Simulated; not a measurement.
# VN, r2SCAN: a self-consistent calculation at fixed positions

Program: an electronic-structure code (development build), plane waves with its own PAW datasets. The cell is a known structure type with other elements put in, at an estimated volume. It was generated, and needn't be a real material.

## Input

Lengths are in Å, energies in eV and positions fractional. Keys for the starting density, mixing and convergence are left out.

```yaml
crystal:
  lattice:
    - [0.0, 2.138366, 2.138366]
    - [2.138366, 0.0, 2.138366]
    - [2.138366, 2.138366, 0.0]
  atoms:
    - { symbol: V, position: [0.0, 0.0, 0.0] }
    - { symbol: "N", position: [0.5, 0.5, 0.5] }
kpoints:
  mp_grid: { grid: [7, 7, 7], shift: [0.0, 0.0, 0.0] }
magnetization:
  spin_polarized: false
scf:
  occupations: { method: fermi_dirac }
  lower_state_search: "off"
hamiltonian:
  pseudopotentials: { kind: paw }
  xc: r2scan
basis:
  ecutwfc: 500
```

## Result

- Free energy: -3303.9482 eV per cell, -1651.9741 eV per atom (its zero depends on the PAW datasets)
- Energy extrapolated to zero smearing: -3303.9167 eV per cell
- Valence electrons: 18
- k-points at the start of the run: 20
- Spin: not polarised

Electrons near each atom are the smooth valence density's integral over a sphere (radii in Å: V 1.40, N 1.02). The spheres may overlap, only waves up to 11 Å⁻¹ are summed, and the values aren't ionic charges.

| Atom | Electrons |
|---|---|
| V 1 | 12.54 |
| N 2 | 4.98 |

Long-wave Fourier components of the smooth valence density, as its integral over the cell times exp(-iG·r), in electrons:

| h k l | d, Å | Re | Im |
|---|---|---|---|
| 0 1 0 | 2.469 | 4.24 | 0.00 |
| 1 0 0 | 2.469 | 4.24 | 0.00 |
| 1 1 1 | 2.469 | 4.24 | 0.00 |
| 0 0 1 | 2.469 | 4.24 | 0.00 |
| 0 1 1 | 2.138 | 8.44 | 0.00 |
| 1 0 1 | 2.138 | 8.44 | 0.00 |
| 1 1 0 | 2.138 | 8.44 | 0.00 |
| 1 2 1 | 1.512 | 4.82 | 0.00 |
| 1 -1 0 | 1.512 | 4.82 | 0.00 |
| 2 1 1 | 1.512 | 4.82 | 0.00 |
| 0 1 -1 | 1.512 | 4.82 | 0.00 |
| 1 0 -1 | 1.512 | 4.82 | 0.00 |
| 1 1 2 | 1.512 | 4.82 | 0.00 |
| 0 2 1 | 1.290 | 2.13 | 0.00 |

This state isn't known to be the ground state.
